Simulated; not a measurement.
# PtMg3N, PBE: a self-consistent calculation at fixed positions

Program: an electronic-structure code (development build), plane waves with its own PAW datasets. The cell is a known structure type with other elements put in, at an estimated volume. It was generated, and needn't be a real material.

## Input

Lengths are in Å, energies in eV and positions fractional. Keys for the starting density, mixing and convergence are left out.

```yaml
crystal:
  lattice:
    - [4.163592, 0.0, 0.0]
    - [0.0, 4.163592, 0.0]
    - [0.0, 0.0, 4.163592]
  atoms:
    - { symbol: Pt, position: [0.0, 0.0, 0.0] }
    - { symbol: Mg, position: [0.0, 0.5, 0.5] }
    - { symbol: Mg, position: [0.5, 0.0, 0.5] }
    - { symbol: Mg, position: [0.5, 0.5, 0.0] }
    - { symbol: "N", position: [0.5, 0.5, 0.5] }
kpoints:
  mp_grid: { grid: [4, 4, 4], shift: [0.0, 0.0, 0.0] }
magnetization:
  spin_polarized: false
scf:
  occupations: { method: fermi_dirac }
  lower_state_search: "off"
hamiltonian:
  pseudopotentials: { kind: paw }
  xc: pbe
basis:
  ecutwfc: 420
```

## Result

- Free energy: -18681.6906 eV per cell, -3736.3381 eV per atom (its zero depends on the PAW datasets)
- Energy extrapolated to zero smearing: -18681.6661 eV per cell
- Valence electrons: 53
- k-points at the start of the run: 10
- Spin: not polarised

Electrons near each atom are the smooth valence density's integral over a sphere (radii in Å: Pt 1.40, Mg 1.40, N 1.02). The spheres may overlap, only waves up to 11 Å⁻¹ are summed, and the values aren't ionic charges.

| Atom | Electrons |
|---|---|
| Pt 1 | 16.97 |
| Mg 2 | 9.37 |
| Mg 3 | 9.37 |
| Mg 4 | 9.37 |
| N 5 | 4.95 |

Long-wave Fourier components of the smooth valence density, as its integral over the cell times exp(-iG·r), in electrons:

| h k l | d, Å | Re | Im |
|---|---|---|---|
| 0 0 1 | 4.164 | 1.44 | 0.00 |
| 0 1 0 | 4.164 | 1.44 | 0.00 |
| 1 0 0 | 4.164 | 1.44 | 0.00 |
| 0 1 1 | 2.944 | 7.15 | 0.00 |
| 0 1 -1 | 2.944 | 7.15 | 0.00 |
| 1 0 1 | 2.944 | 7.15 | 0.00 |
| 1 0 -1 | 2.944 | 7.15 | 0.00 |
| 1 1 0 | 2.944 | 7.15 | 0.00 |
| 1 -1 0 | 2.944 | 7.15 | 0.00 |
| 1 1 1 | 2.404 | 24.8 | 0.00 |
| 1 1 -1 | 2.404 | 24.8 | 0.00 |
| 1 -1 1 | 2.404 | 24.8 | 0.00 |
| 1 -1 -1 | 2.404 | 24.8 | 0.00 |
| 0 0 2 | 2.082 | 26.8 | 0.00 |

This state isn't known to be the ground state.
